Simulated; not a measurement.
# PtOHCl4, PBE: a self-consistent calculation at fixed positions

Program: an electronic-structure code (development build), plane waves with its own PAW datasets. The system is an isolated atom, molecule or cluster in a periodic box.

## Input

Lengths are in Å, energies in eV and positions fractional. Keys for the starting density, mixing and convergence are left out.

```yaml
crystal:
  lattice:
    - [14.652534, 0.0, 0.0]
    - [0.0, 14.652534, 0.0]
    - [0.0, 0.0, 14.652534]
  atoms:
    - { symbol: Pt, position: [0.5, 0.5, 0.5] }
    - { symbol: O, position: [0.633671048, 0.5, 0.5] }
    - { symbol: H, position: [0.661652556, 0.5, 0.560057871] }
    - { symbol: Cl, position: [0.419668886, 0.639137571, 0.5] }
    - { symbol: Cl, position: [0.419668886, 0.360862429, 0.5] }
    - { symbol: Cl, position: [0.5, 0.5, 0.660662228] }
    - { symbol: Cl, position: [0.5, 0.5, 0.339337772] }
kpoints:
  mp_grid: { grid: [1, 1, 1], shift: [0.0, 0.0, 0.0] }
magnetization:
  spin_polarized: true
scf:
  occupations: { method: gaussian, width: 0.032 }
hamiltonian:
  pseudopotentials: { kind: paw }
  xc: pbe
basis:
  ecutwfc: 420
```

## Result

- Free energy: -17423.0470 eV per cell, -2489.0067 eV per atom (its zero depends on the PAW datasets)
- Energy extrapolated to zero smearing: -17423.0467 eV per cell
- Valence electrons: 53
- k-points at the start of the run: 1
- Spin: collinear
- Total spin moment of the cell: about 1.0 μB

Electrons near each atom are the smooth valence density's integral over a sphere (radii in Å: Pt 1.40, O 0.95, H 0.66, Cl 1.28). The spheres may overlap, only waves up to 11 Å⁻¹ are summed, and the values aren't ionic charges. The spin moments are the program's own, from other spheres that don't overlap.

| Atom | Electrons | Spin moment, μB |
|---|---|---|
| Pt 1 | 16.93 | 0.32 |
| O 2 | 5.71 | 0.08 |
| H 3 | 1.03 | 0.00 |
| Cl 4 | 6.06 | 0.12 |
| Cl 5 | 6.06 | 0.12 |
| Cl 6 | 6.15 | 0.02 |
| Cl 7 | 6.12 | -0.03 |

Long-wave Fourier components of the smooth valence density, as its integral over the cell times exp(-iG·r), in electrons:

| h k l | d, Å | Re | Im |
|---|---|---|---|
| 0 0 1 | 14.652 | -45.1 | 0.28 |
| 0 1 0 | 14.652 | -46.7 | 0.00 |
| 1 0 0 | 14.652 | -47.5 | -1.41 |
| 0 1 1 | 10.361 | 39.2 | -0.27 |
| 0 1 -1 | 10.361 | 39.2 | 0.27 |
| 1 0 1 | 10.361 | 39.7 | 1.15 |
| 1 0 -1 | 10.361 | 40.1 | 1.49 |
| 1 1 0 | 10.361 | 42.1 | -0.96 |
| 1 -1 0 | 10.361 | 42.1 | -0.96 |
| 1 1 1 | 8.460 | -34.7 | 1.14 |
| 1 1 -1 | 8.460 | -35.1 | 0.81 |
| 1 -1 1 | 8.460 | -34.7 | 1.14 |
| 1 -1 -1 | 8.460 | -35.1 | 0.81 |
| 0 0 2 | 7.326 | 29.3 | -0.47 |

This state isn't known to be the ground state.
